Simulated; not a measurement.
# Na4O8Rh4, PBE: a self-consistent calculation at fixed positions

Program: an electronic-structure code (development build), plane waves with its own PAW datasets. The cell is strained, with displaced atoms. It was generated, and needn't be a real material.

## Input

Lengths are in Å, energies in eV and positions fractional. Keys for the starting density, mixing and convergence are left out.

```yaml
crystal:
  lattice:
    - [6.172521, 0.013129, 0.009337]
    - [-3.074891, 5.341845, -0.086377]
    - [3.090273, -1.855072, 5.170784]
  atoms:
    - { symbol: Na, position: [0.01963, 0.006712, 0.993522] }
    - { symbol: Na, position: [0.042977, 0.515534, 0.989513] }
    - { symbol: Na, position: [0.477747, 0.995312, 0.000718] }
    - { symbol: Na, position: [0.504117, 0.505471, 0.985371] }
    - { symbol: O, position: [0.225011, 0.226909, 0.690844] }
    - { symbol: O, position: [0.266493, 0.746226, 0.718999] }
    - { symbol: O, position: [0.746282, 0.233638, 0.711012] }
    - { symbol: O, position: [0.753675, 0.762225, 0.732348] }
    - { symbol: O, position: [0.250883, 0.245659, 0.293696] }
    - { symbol: O, position: [0.200763, 0.750793, 0.328669] }
    - { symbol: O, position: [0.723485, 0.255214, 0.294462] }
    - { symbol: O, position: [0.737494, 0.760417, 0.280992] }
    - { symbol: Rh, position: [0.996905, 0.979089, 0.498458] }
    - { symbol: Rh, position: [0.004733, 0.51676, 0.505536] }
    - { symbol: Rh, position: [0.488358, 0.981378, 0.498089] }
    - { symbol: Rh, position: [0.521036, 0.49538, 0.487242] }
kpoints:
  mp_grid: { grid: [4, 4, 4], shift: [0.5, 0.0, 0.5] }
magnetization:
  spin_polarized: false
scf:
  occupations: { method: fermi_dirac }
  lower_state_search: "off"
hamiltonian:
  pseudopotentials: { kind: paw }
  xc: pbe
basis:
  ecutwfc: 420
```

## Result

- Free energy: -36092.0972 eV per cell, -2255.7561 eV per atom (its zero depends on the PAW datasets)
- Energy extrapolated to zero smearing: -36092.0846 eV per cell
- Valence electrons: 152
- k-points at the start of the run: 32
- Spin: not polarised

Electrons near each atom are the smooth valence density's integral over a sphere (radii in Å: Na 1.40, O 0.95, Rh 1.40). The spheres may overlap, only waves up to 11 Å⁻¹ are summed, and the values aren't ionic charges.

| Atom | Electrons |
|---|---|
| Na 1 | 8.59 |
| Na 2 | 8.64 |
| Na 3 | 8.73 |
| Na 4 | 8.53 |
| O 5 | 5.74 |
| O 6 | 5.69 |
| O 7 | 5.64 |
| O 8 | 5.68 |
| O 9 | 5.64 |
| O 10 | 5.87 |
| O 11 | 5.67 |
| O 12 | 5.66 |
| Rh 13 | 17.05 |
| Rh 14 | 16.65 |
| Rh 15 | 16.58 |
| Rh 16 | 16.63 |

Long-wave Fourier components of the smooth valence density, as the integral over the cell of the density times exp(-iG·r), in electrons:

| h k l | d, Å | Re | Im |
|---|---|---|---|
| 0 0 1 | 5.137 | -36.9 | 1.16 |
| 1 0 0 | 5.079 | 0.45 | -2.92 |
| 1 -1 1 | 5.070 | -2.04 | 2.84 |
| 0 1 0 | 5.004 | 1.90 | 5.48 |
| 0 1 -1 | 4.457 | 0.59 | -3.10 |
| 1 0 1 | 4.372 | -0.42 | -0.24 |
| 1 -1 0 | 4.350 | 0.25 | -4.81 |
| 1 -1 2 | 3.151 | 0.31 | -2.24 |
| 1 0 -1 | 3.147 | -1.40 | -3.28 |
| 1 1 0 | 3.092 | 0.48 | 0.80 |
| 2 -1 1 | 3.086 | -0.50 | 5.26 |
| 0 1 1 | 3.081 | -0.96 | -1.47 |
| 1 -2 1 | 3.081 | -0.01 | -5.38 |
| 0 1 -2 | 2.706 | 1.95 | 6.10 |

This state isn't known to be the ground state.
